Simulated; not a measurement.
# Cu2Rh4Se8, r2SCAN: a self-consistent calculation at fixed positions

Program: an electronic-structure code (development build), plane waves with its own PAW datasets. The cell is a known structure type with other elements put in, at an estimated volume. It was generated, and needn't be a real material.

## Input

Lengths are in Å, energies in eV and positions fractional. Keys for the starting density, mixing and convergence are left out.

```yaml
crystal:
  lattice:
    - [0.0, 5.194699, 5.194699]
    - [5.194699, 0.0, 5.194699]
    - [5.194699, 5.194699, 0.0]
  atoms:
    - { symbol: Cu, position: [0.0, 0.0, 0.0] }
    - { symbol: Cu, position: [0.25, 0.25, 0.25] }
    - { symbol: Rh, position: [0.625, 0.625, 0.625] }
    - { symbol: Rh, position: [0.125, 0.625, 0.625] }
    - { symbol: Rh, position: [0.625, 0.625, 0.125] }
    - { symbol: Rh, position: [0.625, 0.125, 0.625] }
    - { symbol: Se, position: [0.385, 0.385, 0.385] }
    - { symbol: Se, position: [0.405, 0.865, 0.865] }
    - { symbol: Se, position: [0.385, 0.385, 0.845] }
    - { symbol: Se, position: [0.865, 0.405, 0.865] }
    - { symbol: Se, position: [0.845, 0.385, 0.385] }
    - { symbol: Se, position: [0.865, 0.865, 0.865] }
    - { symbol: Se, position: [0.385, 0.845, 0.385] }
    - { symbol: Se, position: [0.865, 0.865, 0.405] }
kpoints:
  mp_grid: { grid: [3, 3, 3], shift: [0.0, 0.0, 0.0] }
magnetization:
  spin_polarized: false
scf:
  occupations: { method: fermi_dirac }
  lower_state_search: "off"
hamiltonian:
  pseudopotentials: { kind: paw }
  xc: r2scan
basis:
  ecutwfc: 500
```

## Result

- Free energy: -82755.4544 eV per cell, -5911.1039 eV per atom (its zero depends on the PAW datasets)
- Energy extrapolated to zero smearing: -82755.3365 eV per cell
- Valence electrons: 234
- k-points at the start of the run: 4
- Spin: not polarised

Electrons near each atom are the smooth valence density's integral over a sphere (radii in Å: Cu 1.40, Rh 1.40, Se 1.40). The spheres may overlap, only waves up to 11 Å⁻¹ are summed, and the values aren't ionic charges.

| Atom | Electrons |
|---|---|
| Cu 1 | 18.55 |
| Cu 2 | 18.55 |
| Rh 3 | 16.44 |
| Rh 4 | 16.44 |
| Rh 5 | 16.44 |
| Rh 6 | 16.44 |
| Se 7 | 15.15 |
| Se 8 | 15.15 |
| Se 9 | 15.15 |
| Se 10 | 15.15 |
| Se 11 | 15.15 |
| Se 12 | 15.15 |
| Se 13 | 15.15 |
| Se 14 | 15.15 |

Long-wave Fourier components of the smooth valence density, as its integral over the cell times exp(-iG·r), in electrons:

| h k l | d, Å | Re | Im |
|---|---|---|---|
| 0 0 1 | 5.998 | -11.2 | 11.2 |
| 0 1 0 | 5.998 | -11.2 | 11.2 |
| 1 0 0 | 5.998 | -11.2 | 11.2 |
| 1 1 1 | 5.998 | -11.2 | -11.2 |
| 1 2 1 | 3.673 | 32.9 | 0.00 |
| 2 1 1 | 3.673 | 32.9 | 0.00 |
| 0 1 -1 | 3.673 | 32.9 | 0.00 |
| 1 0 -1 | 3.673 | 32.9 | 0.00 |
| 1 1 2 | 3.673 | 32.9 | 0.00 |
| 1 -1 0 | 3.673 | 32.9 | 0.00 |
| 0 1 2 | 3.132 | 28.5 | 28.5 |
| 0 2 1 | 3.132 | 28.5 | 28.5 |
| 1 0 2 | 3.132 | 28.5 | 28.5 |
| 1 1 -1 | 3.132 | 28.5 | -28.5 |

This state isn't known to be the ground state.
